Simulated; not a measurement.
# GaCo3N, a composed functional: a self-consistent calculation at fixed positions

Program: an electronic-structure code (development build), plane waves with its own PAW datasets. The cell is a known structure type with other elements put in, at an estimated volume. It was generated, and needn't be a real material.

## Input

Lengths are in Å, energies in eV and positions fractional. Keys for the starting density, mixing and convergence are left out.

```yaml
crystal:
  lattice:
    - [3.788303, 0.0, 0.0]
    - [0.0, 3.788303, 0.0]
    - [0.0, 0.0, 3.788303]
  atoms:
    - { symbol: Ga, position: [0.0, 0.0, 0.0] }
    - { symbol: Co, position: [0.0, 0.5, 0.5], spin: 3.0 }
    - { symbol: Co, position: [0.5, 0.0, 0.5], spin: -3.0 }
    - { symbol: Co, position: [0.5, 0.5, 0.0], spin: 3.0 }
    - { symbol: "N", position: [0.5, 0.5, 0.5] }
kpoints:
  mp_grid: { grid: [5, 5, 5], shift: [0, 0, 0] }
magnetization:
  spin_polarized: true
scf:
  occupations: { method: fermi_dirac }
hamiltonian:
  pseudopotentials: { kind: paw }
  xc:
    exchange: pbe
    correlation: pbe
    exx: { coeff: 0.438, omega: 0.114 }
basis:
  ecutwfc: 420
```

## Result

- Free energy: -19537.8208 eV per cell, -3907.5642 eV per atom (its zero depends on the PAW datasets)
- Energy extrapolated to zero smearing: -19537.8122 eV per cell
- Valence electrons: 69
- k-points at the start of the run: 18
- Spin: collinear
- Total spin moment of the cell: about 1.9 μB

Electrons near each atom are the smooth valence density's integral over a sphere (radii in Å: Ga 1.40, Co 1.39, N 1.02). The spheres may overlap, only waves up to 11 Å⁻¹ are summed, and the values aren't ionic charges. The spin moments are the program's own, from other spheres that don't overlap.

| Atom | Electrons | Spin moment, μB |
|---|---|---|
| Ga 1 | 12.36 | -0.10 |
| Co 2 | 17.20 | 2.13 |
| Co 3 | 17.18 | -2.19 |
| Co 4 | 17.20 | 2.13 |
| N 5 | 5.36 | -0.03 |

Long-wave Fourier components of the smooth valence density, as its integral over the cell times exp(-iG·r), in electrons:

| h k l | d, Å | Re | Im |
|---|---|---|---|
| 0 0 1 | 3.788 | -7.53 | 0.00 |
| 0 1 0 | 3.788 | -7.55 | 0.00 |
| 1 0 0 | 3.788 | -7.53 | 0.00 |
| 0 1 1 | 2.679 | -0.20 | 0.00 |
| 0 1 -1 | 2.679 | -0.20 | 0.00 |
| 1 0 1 | 2.679 | -0.23 | 0.00 |
| 1 0 -1 | 2.679 | -0.21 | 0.00 |
| 1 1 0 | 2.679 | -0.20 | 0.00 |
| 1 -1 0 | 2.679 | -0.20 | 0.00 |
| 1 1 1 | 2.187 | 35.8 | 0.00 |
| 1 1 -1 | 2.187 | 35.8 | 0.00 |
| 1 -1 1 | 2.187 | 35.8 | 0.00 |
| 1 -1 -1 | 2.187 | 35.8 | 0.00 |
| 0 0 2 | 1.894 | 35.9 | 0.00 |

This state isn't known to be the ground state.
